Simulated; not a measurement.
# K4S8F4, a composed functional: a self-consistent calculation at fixed positions

Program: an electronic-structure code (development build), plane waves with its own PAW datasets. The cell is a known structure type with other elements put in, then strained and with its atoms displaced. It was generated, and needn't be a real material.

## Input

Lengths are in Å, energies in eV and positions fractional. Keys for the starting density, mixing and convergence are left out.

```yaml
crystal:
  lattice:
    - [6.044054, -0.057659, -0.115912]
    - [-2.226106, 11.449613, -0.165685]
    - [-1.912482, -1.529866, 5.653374]
  atoms:
    - { symbol: K, position: [0.81927, 0.000994, 0.470107] }
    - { symbol: S, position: [0.678325, 0.210434, 0.233658] }
    - { symbol: S, position: [0.231785, 0.277046, 0.721589] }
    - { symbol: S, position: [0.643311, 0.700135, 0.246266] }
    - { symbol: K, position: [0.200755, 0.255145, 0.273711] }
    - { symbol: F, position: [0.245408, 0.69075, 0.152035] }
    - { symbol: F, position: [0.302788, 0.948573, 0.01387] }
    - { symbol: S, position: [0.995213, 0.977129, 0.006167] }
    - { symbol: S, position: [0.145603, 0.720966, 0.791376] }
    - { symbol: S, position: [0.459491, 0.486902, 0.568691] }
    - { symbol: S, position: [0.381675, 0.964793, 0.668334] }
    - { symbol: K, position: [0.873748, 0.475952, 0.388164] }
    - { symbol: F, position: [0.575719, 0.180701, 0.848437] }
    - { symbol: S, position: [0.12828, 0.493783, 0.948755] }
    - { symbol: F, position: [0.514117, 0.466079, 0.920618] }
    - { symbol: K, position: [0.672021, 0.735531, 0.728417] }
kpoints:
  mp_grid: { grid: [4, 2, 3], shift: [0.0, 0.5, 0.5] }
magnetization:
  spin_polarized: false
scf:
  occupations: { method: fermi_dirac, width: 0.0943 }
  lower_state_search: "off"
hamiltonian:
  pseudopotentials: { kind: paw }
  xc: { exchange: slater, correlation: lyp }
basis:
  ecutwfc: 420
```

## Result

- Free energy: -15869.2246 eV per cell, -991.8265 eV per atom (its zero depends on the PAW datasets)
- Energy extrapolated to zero smearing: -15868.9429 eV per cell
- Valence electrons: 112
- k-points at the start of the run: 12
- Spin: not polarised

Electrons near each atom are the smooth valence density's integral over a sphere (radii in Å: K 1.40, S 1.32, F 0.96). The spheres may overlap, only waves up to 11 Å⁻¹ are summed, and the values aren't ionic charges.

| Atom | Electrons |
|---|---|
| K 1 | 7.82 |
| S 2 | 4.88 |
| S 3 | 4.80 |
| S 4 | 4.82 |
| K 5 | 7.96 |
| F 6 | 6.50 |
| F 7 | 6.52 |
| S 8 | 4.98 |
| S 9 | 4.80 |
| S 10 | 4.92 |
| S 11 | 4.73 |
| K 12 | 7.86 |
| F 13 | 6.47 |
| S 14 | 4.72 |
| F 15 | 6.50 |
| K 16 | 7.96 |

Long-wave Fourier components of the smooth valence density, as its integral over the cell times exp(-iG·r), in electrons:

| h k l | d, Å | Re | Im |
|---|---|---|---|
| 0 1 0 | 10.961 | -3.23 | 0.79 |
| 0 1 -1 | 5.670 | 6.88 | 1.36 |
| 0 0 1 | 5.587 | 8.32 | 3.53 |
| 1 -1 0 | 5.578 | 4.14 | -0.08 |
| 0 2 0 | 5.481 | 3.09 | -2.15 |
| 1 0 0 | 5.479 | -8.85 | -5.59 |
| 1 0 -1 | 4.968 | -6.54 | -4.40 |
| 0 2 -1 | 4.622 | 0.64 | -4.48 |
| 1 -2 0 | 4.582 | -1.31 | 0.83 |
| 1 -1 -1 | 4.536 | -12.7 | -14.0 |
| 1 1 -1 | 4.514 | 18.3 | 5.55 |
| 0 1 1 | 4.489 | -2.91 | 5.72 |
| 1 1 0 | 4.423 | 1.34 | 2.20 |
| 1 -2 -1 | 3.692 | -12.3 | -1.75 |

This state isn't known to be the ground state.
